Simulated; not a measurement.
# Tb4P4O15, PBE: a self-consistent calculation at fixed positions

Program: an electronic-structure code (development build), plane waves with its own PAW datasets. The cell is a crystal's, with a point defect. It was generated, and needn't be a real material.

## Input

Lengths are in Å, energies in eV and positions fractional. Keys for the starting density, mixing and convergence are left out.

```yaml
crystal:
  lattice:
    - [-7.075805, 0.177879, 6.380431]
    - [3.350567, -3.412086, 2.873925]
    - [3.355709, 3.60025, 3.083455]
  atoms:
    - { symbol: Tb, position: [0.9933, 0.98309, 0.009869] }
    - { symbol: Tb, position: [0.491956, 0.497862, 0.504029] }
    - { symbol: Tb, position: [0.12268, 0.616565, 0.641339] }
    - { symbol: Tb, position: [0.624909, 0.134583, 0.121312] }
    - { symbol: P, position: [0.24701, 0.252323, 0.244191] }
    - { symbol: P, position: [0.758979, 0.764158, 0.761139] }
    - { symbol: P, position: [0.377565, 0.888545, 0.876046] }
    - { symbol: P, position: [0.876999, 0.373717, 0.368764] }
    - { symbol: O, position: [0.166523, 0.008128, 0.342644] }
    - { symbol: O, position: [0.666462, 0.493038, 0.829056] }
    - { symbol: O, position: [0.38245, 0.713222, 0.714884] }
    - { symbol: O, position: [0.888699, 0.207615, 0.225432] }
    - { symbol: O, position: [0.173099, 0.345076, 0.003199] }
    - { symbol: O, position: [0.676208, 0.839963, 0.505136] }
    - { symbol: O, position: [0.20859, 0.885396, 0.865531] }
    - { symbol: O, position: [0.713381, 0.371513, 0.385274] }
    - { symbol: O, position: [0.444974, 0.122994, 0.778887] }
    - { symbol: O, position: [0.949255, 0.616254, 0.289839] }
    - { symbol: O, position: [0.411689, 0.25917, 0.244727] }
    - { symbol: O, position: [0.917535, 0.733851, 0.736738] }
    - { symbol: O, position: [0.450639, 0.779693, 0.110221] }
    - { symbol: O, position: [0.94722, 0.271101, 0.607477] }
    - { symbol: O, position: [0.246353, 0.40636, 0.398819] }
kpoints:
  mp_grid: { grid: [2, 4, 3], shift: [0.0, 0.0, 0.0] }
magnetization:
  spin_polarized: false
scf:
  occupations: { method: fermi_dirac }
  lower_state_search: "off"
hamiltonian:
  pseudopotentials: { kind: paw }
  xc: pbe
basis:
  ecutwfc: 420
```

## Result

- Free energy: -51310.7461 eV per cell, -2230.9020 eV per atom (its zero depends on the PAW datasets)
- Energy extrapolated to zero smearing: -51309.0490 eV per cell
- Valence electrons: 186
- k-points at the start of the run: 14
- Spin: not polarised

Electrons near each atom are the smooth valence density's integral over a sphere (radii in Å: Tb 1.40, P 1.39, O 0.95). The spheres may overlap, only waves up to 11 Å⁻¹ are summed, and the values aren't ionic charges.

| Atom | Electrons |
|---|---|
| Tb 1 | 16.78 |
| Tb 2 | 16.80 |
| Tb 3 | 16.80 |
| Tb 4 | 16.76 |
| P 5 | 10.93 |
| P 6 | 7.42 |
| P 7 | 10.63 |
| P 8 | 11.25 |
| O 9 | 5.96 |
| O 10 | 5.81 |
| O 11 | 5.95 |
| O 12 | 6.08 |
| O 13 | 5.92 |
| O 14 | 5.79 |
| O 15 | 5.86 |
| O 16 | 5.88 |
| O 17 | 6.09 |
| O 18 | 6.05 |
| O 19 | 5.90 |
| O 20 | 5.88 |
| O 21 | 5.92 |
| O 22 | 5.93 |
| O 23 | 6.11 |

Long-wave Fourier components of the smooth valence density, as its integral over the cell times exp(-iG·r), in electrons:

| h k l | d, Å | Re | Im |
|---|---|---|---|
| 1 0 0 | 9.463 | 1.18 | -6.13 |
| 0 0 1 | 5.632 | -4.62 | -1.90 |
| 0 1 0 | 5.387 | -5.87 | -4.08 |
| 1 0 -1 | 4.919 | -3.95 | -3.61 |
| 1 -1 0 | 4.898 | -1.25 | -5.08 |
| 1 0 1 | 4.765 | 18.1 | 8.57 |
| 2 0 0 | 4.731 | 21.4 | -11.0 |
| 1 1 0 | 4.491 | 18.7 | 14.3 |
| 0 1 1 | 4.454 | 9.20 | -16.8 |
| 1 -1 -1 | 4.216 | -6.64 | -1.33 |
| 1 1 1 | 3.867 | 3.85 | -0.36 |
| 2 -1 0 | 3.747 | 4.60 | -4.01 |
| 2 0 -1 | 3.689 | 2.79 | -3.84 |
| 2 0 1 | 3.560 | 5.25 | 0.18 |

This state isn't known to be the ground state.
